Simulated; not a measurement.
# Ga2W2N2, a composed functional: a self-consistent calculation at fixed positions

Program: an electronic-structure code (development build), plane waves with its own PAW datasets. The cell is a known structure type with other elements put in, at an estimated volume. It was generated, and needn't be a real material.

## Input

Lengths are in Å, energies in eV and positions fractional. Keys for the starting density, mixing and convergence are left out.

```yaml
crystal:
  lattice:
    - [3.35819655, 0.0, 0.0]
    - [0.0, 3.35819655, 0.0]
    - [0.0, 0.0, 7.1095934]
  atoms:
    - { symbol: Ga, position: [0.0, 0.5, 0.0839] }
    - { symbol: Ga, position: [0.5, 0.0, 0.9161] }
    - { symbol: W, position: [0.0, 0.5, 0.6503], spin: 1.0 }
    - { symbol: W, position: [0.5, 0.0, 0.3497], spin: 1.0 }
    - { symbol: "N", position: [0.0, 0.5, 0.33] }
    - { symbol: "N", position: [0.5, 0.0, 0.67] }
kpoints:
  mp_grid: { grid: [5, 5, 3], shift: [0, 0, 0] }
magnetization:
  spin_polarized: true
scf:
  occupations: { method: fermi_dirac }
hamiltonian:
  pseudopotentials: { kind: paw }
  xc: { exchange: pbe, correlation: pbe, exx: { coeff: 0.162 } }
basis:
  ecutwfc: 420
```

## Result

- Free energy: -29095.9898 eV per cell, -4849.3316 eV per atom (its zero depends on the PAW datasets)
- Energy extrapolated to zero smearing: -29095.9723 eV per cell
- Valence electrons: 64
- k-points at the start of the run: 12
- Spin: collinear
- Total spin moment of the cell: about 0.1 μB

Electrons near each atom are the smooth valence density's integral over a sphere (radii in Å: Ga 1.40, W 1.40, N 1.02). The spheres may overlap, only waves up to 11 Å⁻¹ are summed, and the values aren't ionic charges. The spin moments are the program's own, from other spheres that don't overlap.

| Atom | Electrons | Spin moment, μB |
|---|---|---|
| Ga 1 | 12.75 | -0.01 |
| Ga 2 | 12.75 | 0.01 |
| W 3 | 12.12 | 1.01 |
| W 4 | 12.12 | -0.99 |
| N 5 | 5.00 | -0.03 |
| N 6 | 5.00 | 0.04 |

Long-wave Fourier components of the smooth valence density, as its integral over the cell times exp(-iG·r), in electrons:

| h k l | d, Å | Re | Im |
|---|---|---|---|
| 0 0 1 | 7.110 | 1.91 | 0.00 |
| 0 0 2 | 3.555 | 0.43 | 0.00 |
| 0 1 1 | 3.037 | 0.00 | 3.16 |
| 0 1 -1 | 3.037 | 0.00 | -3.16 |
| 1 0 1 | 3.037 | 0.00 | -3.16 |
| 1 0 -1 | 3.037 | 0.00 | 3.16 |
| 0 1 2 | 2.441 | 0.00 | 19.7 |
| 0 1 -2 | 2.441 | 0.00 | -19.7 |
| 1 0 2 | 2.441 | 0.00 | -19.7 |
| 1 0 -2 | 2.441 | 0.00 | 19.7 |
| 1 1 0 | 2.375 | -31.7 | 0.00 |
| 1 -1 0 | 2.375 | -31.7 | 0.00 |
| 0 0 3 | 2.370 | 15.2 | 0.00 |
| 1 1 1 | 2.252 | -5.04 | 0.00 |

This state isn't known to be the ground state.
